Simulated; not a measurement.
# NdB2V3, PBE: a self-consistent calculation at fixed positions

Program: an electronic-structure code (development build), plane waves with its own PAW datasets. The cell is a known structure type with other elements put in, at an estimated volume. It was generated, and needn't be a real material.

## Input

Lengths are in Å, energies in eV and positions fractional. Keys for the starting density, mixing and convergence are left out.

```yaml
crystal:
  lattice:
    - [5.57798312, 0.0, 0.0]
    - [-2.78899156, 4.83067729, 0.0]
    - [0.0, 0.0, 3.07078476]
  atoms:
    - { symbol: Nd, position: [0.0, 0.0, 0.0] }
    - { symbol: B, position: [0.3333, 0.6667, 0.0] }
    - { symbol: B, position: [0.6666, 0.3333, 0.0] }
    - { symbol: V, position: [0.5, 0.0, 0.5] }
    - { symbol: V, position: [0.5, 0.5, 0.5] }
    - { symbol: V, position: [0.0, 0.5, 0.5] }
kpoints:
  mp_grid: { grid: [4, 4, 6], shift: [0.0, 0.0, 0.5] }
magnetization:
  spin_polarized: true
scf:
  occupations: { method: fermi_dirac, width: 0.0117 }
hamiltonian:
  pseudopotentials: { kind: paw }
  xc: pbe
basis:
  ecutwfc: 420
```

## Result

- Free energy: -16381.0275 eV per cell, -2730.1713 eV per atom (its zero depends on the PAW datasets)
- Energy extrapolated to zero smearing: -16381.0267 eV per cell
- Valence electrons: 59
- k-points at the start of the run: 21
- Spin: collinear
- Total spin moment of the cell: about 3.9 μB

Electrons near each atom are the smooth valence density's integral over a sphere (radii in Å: Nd 1.40, B 1.15, V 1.40). The spheres may overlap, only waves up to 11 Å⁻¹ are summed, and the values aren't ionic charges. The spin moments are the program's own, from other spheres that don't overlap.

| Atom | Electrons | Spin moment, μB |
|---|---|---|
| Nd 1 | 11.73 | 3.23 |
| B 2 | 2.98 | -0.02 |
| B 3 | 2.98 | -0.02 |
| V 4 | 12.45 | 0.07 |
| V 5 | 12.45 | 0.10 |
| V 6 | 12.45 | 0.10 |

Long-wave Fourier components of the smooth valence density, as its integral over the cell times exp(-iG·r), in electrons:

| h k l | d, Å | Re | Im |
|---|---|---|---|
| 0 1 0 | 4.831 | -2.91 | 0.00 |
| 1 0 0 | 4.831 | -2.90 | 0.00 |
| 1 -1 0 | 4.831 | -2.90 | 0.00 |
| 0 0 1 | 3.071 | -15.8 | 0.00 |
| 1 1 0 | 2.789 | 0.70 | 0.00 |
| 1 -2 0 | 2.789 | 0.70 | 0.00 |
| 2 -1 0 | 2.789 | 0.70 | 0.00 |
| 0 1 1 | 2.591 | 11.6 | 0.00 |
| 0 1 -1 | 2.591 | 11.6 | 0.00 |
| 1 0 1 | 2.591 | 11.6 | 0.00 |
| 1 0 -1 | 2.591 | 11.6 | 0.00 |
| 1 -1 1 | 2.591 | 11.6 | 0.00 |
| 1 -1 -1 | 2.591 | 11.6 | 0.00 |
| 0 2 0 | 2.415 | 24.5 | 0.00 |

This state isn't known to be the ground state. An open f shell has many self-consistent states, and a run often ends in a higher one.
